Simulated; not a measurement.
# I2W4, ωPBEh: a self-consistent calculation at fixed positions

Program: an electronic-structure code (development build), plane waves with its own PAW datasets. The cell is a known structure type with other elements put in, at an estimated volume. It was generated, and needn't be a real material.

## Input

Lengths are in Å, energies in eV and positions fractional. Keys for the starting density, mixing and convergence are left out.

```yaml
crystal:
  lattice:
    - [0.0, 4.08201688, 4.08201688]
    - [4.08201688, 0.0, 4.08201688]
    - [4.08201688, 4.08201688, 0.0]
  atoms:
    - { symbol: I, position: [0.0, 0.0, 0.0] }
    - { symbol: I, position: [0.25, 0.25, 0.25] }
    - { symbol: W, position: [0.625, 0.625, 0.625], spin: 1.0 }
    - { symbol: W, position: [0.125, 0.625, 0.625], spin: -1.0 }
    - { symbol: W, position: [0.625, 0.625, 0.125], spin: 1.0 }
    - { symbol: W, position: [0.625, 0.125, 0.625], spin: -1.0 }
kpoints:
  mp_grid: { grid: [4, 4, 4], shift: [0, 0, 0] }
magnetization:
  spin_polarized: true
scf:
  occupations: { method: methfessel_paxton, width: 0.1654 }
hamiltonian:
  pseudopotentials: { kind: paw }
  xc: wpbeh
basis:
  ecutwfc: 420
```

## Result

- Free energy: -56518.5744 eV per cell, -9419.7624 eV per atom (its zero depends on the PAW datasets)
- Energy extrapolated to zero smearing: -56518.5721 eV per cell
- Valence electrons: 90
- k-points at the start of the run: 18
- Spin: collinear
- Total spin moment of the cell: about -0.4 μB

Electrons near each atom are the smooth valence density's integral over a sphere (radii in Å: I 1.40, W 1.40). The spheres may overlap, only waves up to 11 Å⁻¹ are summed, and the values aren't ionic charges. The spin moments are the program's own, from other spheres that don't overlap.

| Atom | Electrons | Spin moment, μB |
|---|---|---|
| I 1 | 14.88 | -0.01 |
| I 2 | 14.88 | -0.01 |
| W 3 | 12.16 | -0.06 |
| W 4 | 12.16 | -0.06 |
| W 5 | 12.16 | -0.06 |
| W 6 | 12.16 | -0.06 |

Long-wave Fourier components of the smooth valence density, as its integral over the cell times exp(-iG·r), in electrons:

| h k l | d, Å | Re | Im |
|---|---|---|---|
| 0 0 1 | 4.713 | -1.59 | 1.59 |
| 0 1 0 | 4.713 | -1.59 | 1.59 |
| 1 0 0 | 4.713 | -1.59 | 1.59 |
| 1 1 1 | 4.713 | -1.59 | -1.59 |
| 0 1 -1 | 2.886 | 19.6 | 0.00 |
| 1 0 -1 | 2.886 | 19.6 | 0.00 |
| 1 1 2 | 2.886 | 19.6 | 0.00 |
| 1 2 1 | 2.886 | 19.6 | 0.00 |
| 1 -1 0 | 2.886 | 19.6 | 0.00 |
| 2 1 1 | 2.886 | 19.6 | 0.00 |
| 0 1 2 | 2.462 | 16.0 | 16.0 |
| 0 2 1 | 2.462 | 16.0 | 16.0 |
| 1 0 2 | 2.462 | 16.0 | 16.0 |
| 1 1 -1 | 2.462 | 16.0 | -16.0 |

This state isn't known to be the ground state.
